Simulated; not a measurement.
# Mn8Sn16, r2SCAN: a self-consistent calculation at fixed positions

Program: an electronic-structure code (development build), plane waves with its own PAW datasets. The cell is strained, with displaced atoms. It was generated, and needn't be a real material.

## Input

Lengths are in Å, energies in eV and positions fractional. Keys for the starting density, mixing and convergence are left out.

```yaml
crystal:
  lattice:
    - [-6.723575, 0.048517, 5.3343]
    - [6.777197, -6.66189, 5.340557]
    - [3.328106, 3.258476, 2.6556]
  atoms:
    - { symbol: Mn, position: [0.127857, 0.594952, 0.114522] }
    - { symbol: Mn, position: [0.135702, 0.050608, 0.184204] }
    - { symbol: Mn, position: [0.658568, 0.821843, 0.576347] }
    - { symbol: Mn, position: [0.627169, 0.317924, 0.645155] }
    - { symbol: Mn, position: [0.384927, 0.687101, 0.413873] }
    - { symbol: Mn, position: [0.42475, 0.183747, 0.414396] }
    - { symbol: Mn, position: [0.869825, 0.92055, 0.865313] }
    - { symbol: Mn, position: [0.842617, 0.408084, 0.877436] }
    - { symbol: Sn, position: [0.325044, 0.767895, 0.754178] }
    - { symbol: Sn, position: [0.312823, 0.240948, 0.851129] }
    - { symbol: Sn, position: [0.84474, 0.011412, 0.31021] }
    - { symbol: Sn, position: [0.805644, 0.491339, 0.320149] }
    - { symbol: Sn, position: [0.089168, 0.303611, 0.273367] }
    - { symbol: Sn, position: [0.052509, 0.775784, 0.291568] }
    - { symbol: Sn, position: [0.574809, 0.044011, 0.771013] }
    - { symbol: Sn, position: [0.586243, 0.565689, 0.739812] }
    - { symbol: Sn, position: [0.182643, 0.504485, 0.690149] }
    - { symbol: Sn, position: [0.174295, 0.998758, 0.673107] }
    - { symbol: Sn, position: [0.668221, 0.728087, 0.173185] }
    - { symbol: Sn, position: [0.647254, 0.245873, 0.128157] }
    - { symbol: Sn, position: [0.42722, 0.474381, 0.20581] }
    - { symbol: Sn, position: [0.426067, 0.983696, 0.28542] }
    - { symbol: Sn, position: [0.948829, 0.24082, 0.726491] }
    - { symbol: Sn, position: [0.897477, 0.706118, 0.758929] }
kpoints:
  mp_grid: { grid: [2, 2, 4], shift: [0.0, 0.5, 0.5] }
magnetization:
  spin_polarized: false
scf:
  occupations: { method: methfessel_paxton, width: 0.0132 }
  lower_state_search: "off"
hamiltonian:
  pseudopotentials: { kind: paw }
  xc: r2scan
basis:
  ecutwfc: 500
```

## Result

- Free energy: -127835.6270 eV per cell, -5326.4845 eV per atom (its zero depends on the PAW datasets)
- Energy extrapolated to zero smearing: -127835.6268 eV per cell
- Valence electrons: 344
- k-points at the start of the run: 8
- Spin: not polarised

Electrons near each atom are the smooth valence density's integral over a sphere (radii in Å: Mn 1.40, Sn 1.40). The spheres may overlap, only waves up to 11 Å⁻¹ are summed, and the values aren't ionic charges.

| Atom | Electrons |
|---|---|
| Mn 1 | 14.40 |
| Mn 2 | 14.55 |
| Mn 3 | 14.72 |
| Mn 4 | 14.79 |
| Mn 5 | 14.69 |
| Mn 6 | 14.82 |
| Mn 7 | 14.48 |
| Mn 8 | 14.74 |
| Sn 9 | 12.39 |
| Sn 10 | 12.28 |
| Sn 11 | 12.31 |
| Sn 12 | 12.31 |
| Sn 13 | 12.23 |
| Sn 14 | 12.32 |
| Sn 15 | 12.34 |
| Sn 16 | 12.41 |
| Sn 17 | 12.26 |
| Sn 18 | 12.33 |
| Sn 19 | 12.33 |
| Sn 20 | 12.48 |
| Sn 21 | 12.25 |
| Sn 22 | 12.41 |
| Sn 23 | 12.31 |
| Sn 24 | 12.44 |

Long-wave Fourier components of the smooth valence density, as its integral over the cell times exp(-iG·r), in electrons:

| h k l | d, Å | Re | Im |
|---|---|---|---|
| 0 1 0 | 10.418 | -0.62 | 2.27 |
| 1 0 0 | 8.357 | -6.23 | 7.09 |
| 1 -1 0 | 7.049 | 2.03 | -11.3 |
| 1 1 0 | 6.093 | -0.20 | 0.11 |
| 0 2 0 | 5.209 | -7.79 | -4.07 |
| 0 0 1 | 5.135 | -11.5 | 4.18 |
| 0 1 1 | 5.099 | -7.73 | -12.7 |
| 1 -1 -1 | 4.815 | 4.58 | -0.51 |
| 1 -2 0 | 4.748 | 50.1 | -20.3 |
| 1 0 -1 | 4.662 | 46.6 | 7.64 |
| 0 1 -1 | 4.232 | -10.8 | -5.51 |
| 2 0 0 | 4.178 | -3.32 | -5.73 |
| 0 2 1 | 4.173 | -8.13 | -11.2 |
| 1 2 0 | 4.153 | -21.0 | 7.83 |

This state isn't known to be the ground state.
